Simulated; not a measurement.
# O4Os2, PBE: a self-consistent calculation at fixed positions

Program: an electronic-structure code (development build), plane waves with its own PAW datasets. The cell is strained, with displaced atoms. It was generated, and needn't be a real material.

## Input

Lengths are in Å, energies in eV and positions fractional. Keys for the starting density, mixing and convergence are left out.

```yaml
crystal:
  lattice:
    - [4.327293, -0.021207, -0.035762]
    - [-0.021207, 4.626415, -0.000799]
    - [-0.025292, -0.000565, 3.26703]
  atoms:
    - { symbol: O, position: [0.321147, 0.30376, 0.024531] }
    - { symbol: O, position: [0.184185, 0.799234, 0.420138] }
    - { symbol: O, position: [0.698937, 0.656758, 0.935757] }
    - { symbol: O, position: [0.790145, 0.15414, 0.492152] }
    - { symbol: Os, position: [0.019794, 0.999223, 0.96425], spin: 2, spin_axis: [0.85137, 0.25348, 0.45925] }
    - { symbol: Os, position: [0.479346, 0.520106, 0.534581], spin: 2, spin_axis: [0.64296, 0.00198, -0.7659] }
kpoints:
  mp_grid: { grid: [4, 4, 6], shift: [0.0, 0.5, 0.0] }
magnetization:
  noncollinear: true
  spin_orbit: false
scf:
  occupations: { method: fermi_dirac }
hamiltonian:
  pseudopotentials: { kind: paw }
  xc: pbe
basis:
  ecutwfc: 420
```

## Result

- Free energy: -25032.3820 eV per cell, -4172.0637 eV per atom (its zero depends on the PAW datasets)
- Energy extrapolated to zero smearing: -25032.3345 eV per cell
- Valence electrons: 56
- k-points at the start of the run: 48
- Spin: spinor wavefunctions, with every site's spin moment under 0.01 μB

Electrons near each atom are the smooth valence density's integral over a sphere (radii in Å: O 0.95, Os 1.40). The spheres may overlap, only waves up to 11 Å⁻¹ are summed, and the values aren't ionic charges.

| Atom | Electrons |
|---|---|
| O 1 | 5.79 |
| O 2 | 5.85 |
| O 3 | 5.87 |
| O 4 | 5.68 |
| Os 5 | 15.37 |
| Os 6 | 15.75 |

Long-wave Fourier components of the smooth valence density, as its integral over the cell times exp(-iG·r), in electrons:

| h k l | d, Å | Re | Im |
|---|---|---|---|
| 0 1 0 | 4.626 | 0.06 | 1.64 |
| 1 0 0 | 4.327 | -0.47 | -2.43 |
| 0 0 1 | 3.267 | 0.15 | 2.90 |
| 1 -1 0 | 3.175 | 20.9 | -0.04 |
| 1 1 0 | 3.145 | 21.3 | 0.58 |
| 0 1 -1 | 2.669 | 9.08 | -0.33 |
| 0 1 1 | 2.668 | 8.13 | -2.96 |
| 1 0 -1 | 2.627 | 12.9 | 0.28 |
| 1 0 1 | 2.587 | 6.46 | -1.68 |
| 0 2 0 | 2.313 | 4.59 | -3.89 |
| 1 -1 -1 | 2.290 | 12.2 | -9.29 |
| 1 1 -1 | 2.279 | -12.5 | -2.87 |
| 1 -1 1 | 2.264 | 10.3 | 0.68 |
| 1 1 1 | 2.252 | -8.76 | -1.89 |

This state isn't known to be the ground state.
